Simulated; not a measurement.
# GeSe2, PBE: a self-consistent calculation at fixed positions

Program: an electronic-structure code (development build), plane waves with its own PAW datasets. The cell is a known structure type with other elements put in, then strained and with its atoms displaced. It was generated, and needn't be a real material.

## Input

Lengths are in Å, energies in eV and positions fractional. Keys for the starting density, mixing and convergence are left out.

```yaml
crystal:
  lattice:
    - [3.606162, 0.151331, -0.044643]
    - [-1.672024, 2.900498, 0.096477]
    - [-0.064386, 0.123493, 5.11127]
  atoms:
    - { symbol: Ge, position: [0.003595, 0.005823, 0.998318] }
    - { symbol: Se, position: [0.288732, 0.645006, 0.709893] }
    - { symbol: Se, position: [0.656434, 0.348835, 0.275829] }
kpoints:
  mp_grid: { grid: [6, 6, 4], shift: [0.5, 0.5, 0.5] }
magnetization:
  spin_polarized: false
scf:
  occupations: { method: fermi_dirac }
  lower_state_search: "off"
hamiltonian:
  pseudopotentials: { kind: paw }
  xc: pbe
basis:
  ecutwfc: 420
```

## Result

- Free energy: -15232.6343 eV per cell, -5077.5448 eV per atom (its zero depends on the PAW datasets)
- Energy extrapolated to zero smearing: -15232.6191 eV per cell
- Valence electrons: 46
- k-points at the start of the run: 72
- Spin: not polarised

Electrons near each atom are the smooth valence density's integral over a sphere (radii in Å: Ge 1.40, Se 1.40). The spheres may overlap, only waves up to 11 Å⁻¹ are summed, and the values aren't ionic charges.

| Atom | Electrons |
|---|---|
| Ge 1 | 13.27 |
| Se 2 | 15.19 |
| Se 3 | 15.17 |

Long-wave Fourier components of the smooth valence density, as its integral over the cell times exp(-iG·r), in electrons:

| h k l | d, Å | Re | Im |
|---|---|---|---|
| 0 0 1 | 5.105 | 6.31 | -0.11 |
| 1 0 0 | 3.200 | 0.97 | -1.78 |
| 0 1 0 | 2.965 | -3.38 | -0.60 |
| 1 -1 0 | 2.962 | -0.94 | -1.47 |
| 1 0 1 | 2.714 | 28.5 | 4.17 |
| 1 0 -1 | 2.708 | -7.36 | -2.42 |
| 0 1 1 | 2.623 | -4.25 | -1.08 |
| 1 -1 -1 | 2.618 | 27.6 | 2.07 |
| 0 0 2 | 2.553 | -8.99 | -1.41 |
| 1 -1 1 | 2.510 | -5.49 | -2.63 |
| 0 1 -1 | 2.509 | 26.0 | -0.85 |
| 1 0 2 | 1.998 | 7.38 | -0.02 |
| 1 0 -2 | 1.993 | 18.6 | 0.62 |
| 0 1 2 | 1.985 | 20.6 | 1.34 |

This state isn't known to be the ground state.
